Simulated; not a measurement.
# O, PBE: a self-consistent calculation at fixed positions

Program: an electronic-structure code (development build), plane waves with its own PAW datasets. The system is an isolated atom, molecule or cluster in a periodic box.

## Input

Lengths are in Å, energies in eV and positions fractional. Keys for the starting density, mixing and convergence are left out.

```yaml
crystal:
  lattice:
    - [7.938926, 0.0, 0.0]
    - [0.0, 8.558552, 0.0]
    - [0.0, 0.0, 9.654378]
  atoms:
    - { symbol: O, position: [0.533724, 0.92878, 0.777091] }
kpoints:
  mp_grid: { grid: [1, 1, 1], shift: [0.0, 0.0, 0.0] }
magnetization:
  spin_polarized: false
scf:
  occupations: { method: fermi_dirac }
  lower_state_search: "off"
hamiltonian:
  pseudopotentials: { kind: paw }
  xc: pbe
basis:
  ecutwfc: 420
```

## Result

- Free energy: -560.3390 eV per cell, -560.3390 eV per atom (its zero depends on the PAW datasets)
- Energy extrapolated to zero smearing: -560.1480 eV per cell
- Valence electrons: 6
- k-points at the start of the run: 1
- Spin: not polarised

Electrons near each atom are the smooth valence density's integral over a sphere (radii in Å: O 0.95). The spheres may overlap, only waves up to 11 Å⁻¹ are summed, and the values aren't ionic charges.

| Atom | Electrons |
|---|---|
| O 1 | 5.00 |

Long-wave Fourier components of the smooth valence density, as its integral over the cell times exp(-iG·r), in electrons:

| h k l | d, Å | Re | Im |
|---|---|---|---|
| 0 0 1 | 9.654 | 0.98 | 5.69 |
| 0 1 0 | 8.559 | 5.15 | 2.47 |
| 1 0 0 | 7.939 | -5.54 | 1.19 |
| 0 1 1 | 6.404 | -1.51 | 5.30 |
| 0 1 -1 | 6.404 | 3.19 | -4.49 |
| 1 0 1 | 6.132 | -2.04 | -5.07 |
| 1 0 -1 | 6.132 | 0.23 | 5.46 |
| 1 1 0 | 5.820 | -5.26 | -1.26 |
| 1 -1 0 | 5.820 | -4.28 | 3.32 |
| 1 1 1 | 4.985 | 0.34 | -5.21 |
| 1 1 -1 | 4.985 | -2.06 | 4.79 |
| 1 -1 1 | 4.985 | -3.85 | -3.52 |
| 1 -1 -1 | 4.985 | 2.45 | 4.61 |
| 0 0 2 | 4.827 | -4.87 | 1.73 |

This state isn't known to be the ground state.
